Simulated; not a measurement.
# PtSnHfSb2Ag2Mg2, a composed functional: a self-consistent calculation at fixed positions

Program: an electronic-structure code (development build), plane waves with its own PAW datasets. The cell is a stack of two films. It was generated, and needn't be a real material.

## Input

Lengths are in Å, energies in eV and positions fractional. Keys for the starting density, mixing and convergence are left out.

```yaml
crystal:
  lattice:
    - [6.44253, -0.095168, 0.076851]
    - [-0.064037, 4.424794, 0.013168]
    - [0.080731, 0.020558, 6.970032]
  atoms:
    - { symbol: Pt, position: [0.25493, 0.772582, 0.147475] }
    - { symbol: Sn, position: [0.784728, 0.760861, 0.141427] }
    - { symbol: Hf, position: [0.022856, 0.221496, 0.166657] }
    - { symbol: Sb, position: [0.554945, 0.799823, 0.484038] }
    - { symbol: Sb, position: [0.086235, 0.300641, 0.807601] }
    - { symbol: Ag, position: [0.795073, 0.288623, 0.470374] }
    - { symbol: Ag, position: [0.812611, 0.796613, 0.798877] }
    - { symbol: Mg, position: [0.15922, 0.798663, 0.470124] }
    - { symbol: Mg, position: [0.46982, 0.306901, 0.814895] }
kpoints:
  mp_grid: { grid: [3, 4, 3], shift: [0.5, 0.0, 0.5] }
magnetization:
  spin_polarized: false
scf:
  occupations: { method: fermi_dirac }
  lower_state_search: "off"
hamiltonian:
  pseudopotentials: { kind: paw }
  xc: { exchange: { rpw86: 0.84, rpbe: 0.16 }, correlation: pbe }
basis:
  ecutwfc: 420
```

## Result

- Free energy: -66619.7924 eV per cell, -7402.1992 eV per atom (its zero depends on the PAW datasets)
- Energy extrapolated to zero smearing: -66619.7255 eV per cell
- Valence electrons: 146
- k-points at the start of the run: 19
- Spin: not polarised

Electrons near each atom are the smooth valence density's integral over a sphere (radii in Å: Pt 1.40, Sn 1.40, Hf 1.40, Sb 1.40, Ag 1.40, Mg 1.40). The spheres may overlap, only waves up to 11 Å⁻¹ are summed, and the values aren't ionic charges.

| Atom | Electrons |
|---|---|
| Pt 1 | 17.08 |
| Sn 2 | 12.64 |
| Hf 3 | 24.42 |
| Sb 4 | 13.30 |
| Sb 5 | 13.40 |
| Ag 6 | 18.28 |
| Ag 7 | 18.28 |
| Mg 8 | 9.29 |
| Mg 9 | 8.91 |

Long-wave Fourier components of the smooth valence density, as its integral over the cell times exp(-iG·r), in electrons:

| h k l | d, Å | Re | Im |
|---|---|---|---|
| 0 0 1 | 6.968 | 3.75 | -12.1 |
| 1 0 0 | 6.439 | 31.7 | 13.3 |
| 1 0 1 | 4.786 | 5.53 | -26.9 |
| 1 0 -1 | 4.675 | 27.2 | -1.01 |
| 0 1 0 | 4.423 | 6.84 | 3.72 |
| 0 1 1 | 3.745 | 3.68 | -8.30 |
| 0 1 -1 | 3.724 | -3.20 | 5.18 |
| 1 -1 0 | 3.697 | 4.53 | 22.8 |
| 1 1 0 | 3.597 | 0.15 | -22.2 |
| 0 0 2 | 3.484 | -9.15 | -7.37 |
| 1 -1 1 | 3.277 | 36.4 | 22.3 |
| 1 -1 -1 | 3.255 | 14.0 | -16.1 |
| 1 1 1 | 3.221 | -41.5 | -15.1 |
| 2 0 0 | 3.220 | -7.18 | -2.53 |

This state isn't known to be the ground state.
